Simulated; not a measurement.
# B4Ga4Sc12In6As2, r2SCAN: a self-consistent calculation at fixed positions

Program: an electronic-structure code (development build), plane waves with its own PAW datasets. The cell is a stack of two films. It was generated, and needn't be a real material.

## Input

Lengths are in Å, energies in eV and positions fractional. Keys for the starting density, mixing and convergence are left out.

```yaml
crystal:
  lattice:
    - [4.629961, 0.00146, 0.177268]
    - [-0.00146, -4.400236, -0.139411]
    - [1.077762, 0.8476, 28.445812]
  atoms:
    - { symbol: B, position: [0.985068, 0.695489, 0.118252] }
    - { symbol: B, position: [0.977492, 0.700062, 0.276217] }
    - { symbol: B, position: [0.974501, 0.705537, 0.434783] }
    - { symbol: B, position: [0.976165, 0.696439, 0.593708] }
    - { symbol: Ga, position: [0.473168, 0.212098, 0.039481] }
    - { symbol: Ga, position: [0.478554, 0.206061, 0.199002] }
    - { symbol: Ga, position: [0.471319, 0.208189, 0.356438] }
    - { symbol: Ga, position: [0.477364, 0.202732, 0.512985] }
    - { symbol: Sc, position: [0.977607, 0.201108, 0.11863] }
    - { symbol: Sc, position: [0.964459, 0.205451, 0.277379] }
    - { symbol: Sc, position: [0.972057, 0.197752, 0.435337] }
    - { symbol: Sc, position: [0.975161, 0.199591, 0.594779] }
    - { symbol: Sc, position: [0.481584, 0.705256, 0.1182] }
    - { symbol: Sc, position: [0.470329, 0.710349, 0.276848] }
    - { symbol: Sc, position: [0.471885, 0.705551, 0.435462] }
    - { symbol: Sc, position: [0.473038, 0.696311, 0.592799] }
    - { symbol: Sc, position: [0.967336, 0.704516, 0.040462] }
    - { symbol: Sc, position: [0.972029, 0.710495, 0.198351] }
    - { symbol: Sc, position: [0.976971, 0.704025, 0.355311] }
    - { symbol: Sc, position: [0.97531, 0.704508, 0.513603] }
    - { symbol: In, position: [0.304628, 0.136096, 0.77429] }
    - { symbol: In, position: [0.307354, 0.15914, 0.944254] }
    - { symbol: In, position: [0.302648, 0.646493, 0.687988] }
    - { symbol: In, position: [0.296005, 0.6424, 0.858656] }
    - { symbol: In, position: [0.804123, 0.141685, 0.686633] }
    - { symbol: In, position: [0.801628, 0.14488, 0.858111] }
    - { symbol: As, position: [0.801781, 0.643853, 0.771441] }
    - { symbol: As, position: [0.802402, 0.652105, 0.943895] }
kpoints:
  mp_grid: { grid: [4, 4, 1], shift: [0.5, 0.0, 0.0] }
magnetization:
  spin_polarized: false
scf:
  occupations: { method: fermi_dirac }
  lower_state_search: "off"
hamiltonian:
  pseudopotentials: { kind: paw }
  xc: r2scan
basis:
  ecutwfc: 500
```

## Result

- Free energy: -84879.5970 eV per cell, -3031.4142 eV per atom (its zero depends on the PAW datasets)
- Energy extrapolated to zero smearing: -84879.2979 eV per cell
- Valence electrons: 304
- k-points at the start of the run: 8
- Spin: not polarised

Electrons near each atom are the smooth valence density's integral over a sphere (radii in Å: B 1.15, Ga 1.40, Sc 1.40, In 1.40, As 1.40). The spheres may overlap, only waves up to 11 Å⁻¹ are summed, and the values aren't ionic charges.

| Atom | Electrons |
|---|---|
| B 1 | 3.14 |
| B 2 | 3.15 |
| B 3 | 3.13 |
| B 4 | 2.94 |
| Ga 5 | 11.88 |
| Ga 6 | 11.98 |
| Ga 7 | 11.99 |
| Ga 8 | 11.98 |
| Sc 9 | 9.74 |
| Sc 10 | 9.75 |
| Sc 11 | 9.74 |
| Sc 12 | 9.78 |
| Sc 13 | 9.62 |
| Sc 14 | 9.63 |
| Sc 15 | 9.62 |
| Sc 16 | 9.65 |
| Sc 17 | 9.50 |
| Sc 18 | 9.69 |
| Sc 19 | 9.69 |
| Sc 20 | 9.67 |
| In 21 | 11.36 |
| In 22 | 11.31 |
| In 23 | 11.43 |
| In 24 | 11.37 |
| In 25 | 11.43 |
| In 26 | 11.38 |
| As 27 | 13.82 |
| As 28 | 13.84 |

Long-wave Fourier components of the smooth valence density, as its integral over the cell times exp(-iG·r), in electrons:

| h k l | d, Å | Re | Im |
|---|---|---|---|
| 0 0 1 | 28.343 | -0.76 | -1.61 |
| 0 0 2 | 14.171 | -3.96 | 4.81 |
| 0 0 3 | 9.448 | -7.01 | -2.65 |
| 0 0 4 | 7.086 | 1.77 | -0.61 |
| 0 0 5 | 5.669 | -5.81 | 5.42 |
| 0 0 6 | 4.724 | -9.49 | -0.72 |
| 1 0 0 | 4.620 | 0.46 | 5.20 |
| 1 0 1 | 4.616 | -4.10 | 5.21 |
| 1 0 -1 | 4.506 | 1.63 | -0.10 |
| 1 0 2 | 4.494 | -3.28 | -1.77 |
| 0 1 0 | 4.394 | -2.51 | 2.74 |
| 0 1 -1 | 4.383 | 2.30 | 2.40 |
| 0 1 1 | 4.302 | -6.19 | -2.50 |
| 1 0 -2 | 4.297 | -1.52 | -0.11 |

This state isn't known to be the ground state.
